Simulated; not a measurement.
# Se2CrK, r2SCAN: a self-consistent calculation at fixed positions

Program: an electronic-structure code (development build), plane waves with its own PAW datasets. The cell is a crystal's, with a point defect. It was generated, and needn't be a real material.

## Input

Lengths are in Å, energies in eV and positions fractional. Keys for the starting density, mixing and convergence are left out.

```yaml
crystal:
  lattice:
    - [0.001786, 3.841083, -0.000248]
    - [3.324118, -1.918995, -0.000163]
    - [-1.105207, 1.920509, -7.465101]
  atoms:
    - { symbol: Se, position: [0.798206, 0.760732, 0.169854] }
    - { symbol: Cr, position: [0.245373, 0.302577, 0.809858] }
    - { symbol: Se, position: [0.486713, 0.000372, 0.996496] }
    - { symbol: K, position: [0.972452, 0.473029, 0.505233] }
kpoints:
  mp_grid: { grid: [6, 6, 3], shift: [0.0, 0.5, 0.0] }
magnetization:
  spin_polarized: false
scf:
  occupations: { method: methfessel_paxton, width: 0.0234 }
  lower_state_search: "off"
hamiltonian:
  pseudopotentials: { kind: paw }
  xc: r2scan
basis:
  ecutwfc: 500
```

## Result

- Free energy: -15876.5474 eV per cell, -3969.1369 eV per atom (its zero depends on the PAW datasets)
- Energy extrapolated to zero smearing: -15876.5475 eV per cell
- Valence electrons: 55
- k-points at the start of the run: 54
- Spin: not polarised

Electrons near each atom are the smooth valence density's integral over a sphere (radii in Å: Se 1.40, Cr 1.40, K 1.40). The spheres may overlap, only waves up to 11 Å⁻¹ are summed, and the values aren't ionic charges.

| Atom | Electrons |
|---|---|
| Se 1 | 15.11 |
| Cr 2 | 13.00 |
| Se 3 | 15.14 |
| K 4 | 7.91 |

Long-wave Fourier components of the smooth valence density, as its integral over the cell times exp(-iG·r), in electrons:

| h k l | d, Å | Re | Im |
|---|---|---|---|
| 0 0 1 | 7.465 | 18.9 | -0.44 |
| 0 0 2 | 3.732 | 3.73 | -2.88 |
| 1 0 0 | 3.291 | -2.33 | 1.14 |
| 0 1 0 | 3.289 | 3.63 | 1.19 |
| 1 -1 1 | 3.289 | -2.73 | -2.62 |
| 1 0 1 | 3.190 | 3.85 | -3.13 |
| 1 -1 0 | 3.187 | 3.64 | -0.12 |
| 0 1 -1 | 3.187 | -2.78 | 6.45 |
| 1 0 -1 | 2.860 | -30.9 | 2.50 |
| 0 1 1 | 2.859 | 31.6 | -0.57 |
| 1 -1 2 | 2.859 | -31.1 | -4.99 |
| 1 0 2 | 2.671 | 6.77 | -2.05 |
| 1 -1 -1 | 2.670 | 7.05 | 0.62 |
| 0 1 -2 | 2.669 | -6.73 | 1.50 |

This state isn't known to be the ground state.
